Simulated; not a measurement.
# Fe2PrAl2, PBE with spin-orbit coupling: a self-consistent calculation at fixed positions

Program: an electronic-structure code (development build), plane waves with its own PAW datasets. The cell is a known structure type with other elements put in, at an estimated volume. It was generated, and needn't be a real material.

## Input

Lengths are in Å, energies in eV and positions fractional. Keys for the starting density, mixing and convergence are left out.

```yaml
crystal:
  lattice:
    - [0.0, 4.111643, 0.0]
    - [4.111643, 0.0, 0.0]
    - [2.055822, 2.055822, -5.348736]
  atoms:
    - { symbol: Fe, position: [0.3798, 0.3798, 0.2404], spin: 4, spin_axis: [0.33769, 0.33769, -0.87859] }
    - { symbol: Fe, position: [0.6202, 0.6202, 0.7596], spin: -4, spin_axis: [0.33769, 0.33769, -0.87859] }
    - { symbol: Pr, position: [0.0, 0.0, 0.0], spin: 2, spin_axis: [0.33769, 0.33769, -0.87859] }
    - { symbol: Al, position: [0.75, 0.25, 0.5] }
    - { symbol: Al, position: [0.25, 0.75, 0.5] }
kpoints:
  mp_grid: { grid: [5, 5, 4], shift: [0.0, 0.0, 0.0] }
magnetization:
  noncollinear: true
  spin_orbit: true
scf:
  occupations: { method: fermi_dirac, width: 0.0264 }
hamiltonian:
  pseudopotentials: { kind: paw_fr }
  xc: pbe
basis:
  ecutwfc: 420
```

## Result

- Free energy: -16978.1048 eV per cell, -3395.6210 eV per atom (its zero depends on the PAW datasets)
- Energy extrapolated to zero smearing: -16978.0948 eV per cell
- Valence electrons: 51
- k-points at the start of the run: 55
- Spin: spinor wavefunctions
- Total spin moment of the cell: about (0.0, 0.0, 1.3) μB

Electrons near each atom are the smooth valence density's integral over a sphere (radii in Å: Fe 1.40, Pr 1.40, Al 1.40). The spheres may overlap, only waves up to 11 Å⁻¹ are summed, and the values aren't ionic charges. The spin moments are the program's own, under a smooth weight round each atom that overlaps its neighbours', so an atom can show some of a neighbour's spin and they needn't add up to the total.

| Atom | Electrons | Spin moment (x, y, z), μB |
|---|---|---|
| Fe 1 | 15.69 | 0.02, 0.02, 1.77 |
| Fe 2 | 15.69 | 0.02, 0.02, 1.77 |
| Pr 3 | 10.42 | -0.01, -0.01, -1.85 |
| Al 4 | 2.34 | 0.00, 0.00, -0.01 |
| Al 5 | 2.34 | 0.00, 0.00, -0.01 |

Long-wave Fourier components of the smooth valence density, as its integral over the cell times exp(-iG·r), in electrons:

| h k l | d, Å | Re | Im |
|---|---|---|---|
| 0 0 1 | 5.349 | 7.71 | 0.00 |
| 0 1 1 | 3.838 | -11.3 | 0.00 |
| 1 0 1 | 3.838 | -11.3 | 0.00 |
| 0 1 0 | 3.838 | -11.3 | 0.00 |
| 1 0 0 | 3.838 | -11.3 | 0.00 |
| 1 -1 0 | 2.907 | 26.8 | 0.00 |
| 1 1 1 | 2.907 | 26.8 | 0.00 |
| 0 1 2 | 2.694 | 18.5 | 0.00 |
| 1 0 2 | 2.694 | 18.5 | 0.00 |
| 0 1 -1 | 2.694 | 18.5 | 0.00 |
| 1 0 -1 | 2.694 | 18.5 | 0.00 |
| 0 0 2 | 2.674 | -15.9 | 0.00 |
| 1 1 2 | 2.554 | 5.87 | 0.00 |
| 1 -1 1 | 2.554 | 5.87 | 0.00 |

This state isn't known to be the ground state. An open f shell has many self-consistent states, and a run often ends in a higher one.
